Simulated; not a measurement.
# Rb4O6, PBE: a self-consistent calculation at fixed positions

Program: an electronic-structure code (development build), plane waves with its own PAW datasets. The cell is a known structure type with other elements put in, at an estimated volume. It was generated, and needn't be a real material.

## Input

Lengths are in Å, energies in eV and positions fractional. Keys for the starting density, mixing and convergence are left out.

```yaml
crystal:
  lattice:
    - [6.076232, 0.0, 0.0]
    - [0.0, 6.076232, 0.0]
    - [0.0, 0.0, 6.076232]
  atoms:
    - { symbol: Rb, position: [0.75, 0.75, 0.75] }
    - { symbol: Rb, position: [0.75, 0.25, 0.25] }
    - { symbol: Rb, position: [0.25, 0.25, 0.75] }
    - { symbol: Rb, position: [0.25, 0.75, 0.25] }
    - { symbol: O, position: [0.0, 0.5, 0.5] }
    - { symbol: O, position: [0.0, 0.5, 0.0] }
    - { symbol: O, position: [0.5, 0.0, 0.5] }
    - { symbol: O, position: [0.0, 0.0, 0.5] }
    - { symbol: O, position: [0.5, 0.0, 0.0] }
    - { symbol: O, position: [0.5, 0.5, 0.0] }
kpoints:
  mp_grid: { grid: [3, 3, 3], shift: [0.5, 0.5, 0.5] }
magnetization:
  spin_polarized: false
scf:
  occupations: { method: fermi_dirac }
  lower_state_search: "off"
hamiltonian:
  pseudopotentials: { kind: paw }
  xc: pbe
basis:
  ecutwfc: 420
```

## Result

- Free energy: -16455.7509 eV per cell, -1645.5751 eV per atom (its zero depends on the PAW datasets)
- Energy extrapolated to zero smearing: -16455.2979 eV per cell
- Valence electrons: 72
- k-points at the start of the run: 4
- Spin: not polarised

Electrons near each atom are the smooth valence density's integral over a sphere (radii in Å: Rb 1.40, O 0.95). The spheres may overlap, only waves up to 11 Å⁻¹ are summed, and the values aren't ionic charges.

| Atom | Electrons |
|---|---|
| Rb 1 | 7.54 |
| Rb 2 | 7.54 |
| Rb 3 | 7.54 |
| Rb 4 | 7.54 |
| O 5 | 5.28 |
| O 6 | 5.28 |
| O 7 | 5.28 |
| O 8 | 5.28 |
| O 9 | 5.28 |
| O 10 | 5.28 |

Long-wave Fourier components of the smooth valence density, as its integral over the cell times exp(-iG·r), in electrons:

| h k l | d, Å | Re | Im |
|---|---|---|---|
| 0 1 1 | 4.296 | -10.6 | 0.00 |
| 0 1 -1 | 4.296 | -10.6 | 0.00 |
| 1 0 1 | 4.296 | -10.6 | 0.00 |
| 1 0 -1 | 4.296 | -10.6 | 0.00 |
| 1 1 0 | 4.296 | -10.6 | 0.00 |
| 1 -1 0 | 4.296 | -10.6 | 0.00 |
| 1 1 1 | 3.508 | 0.00 | -20.1 |
| 1 1 -1 | 3.508 | 0.00 | 20.1 |
| 1 -1 1 | 3.508 | 0.00 | 20.1 |
| 1 -1 -1 | 3.508 | 0.00 | -20.1 |
| 0 0 2 | 3.038 | 9.41 | 0.00 |
| 0 2 0 | 3.038 | 9.41 | 0.00 |
| 2 0 0 | 3.038 | 9.41 | 0.00 |
| 1 2 1 | 2.481 | -7.60 | 0.00 |

This state isn't known to be the ground state.
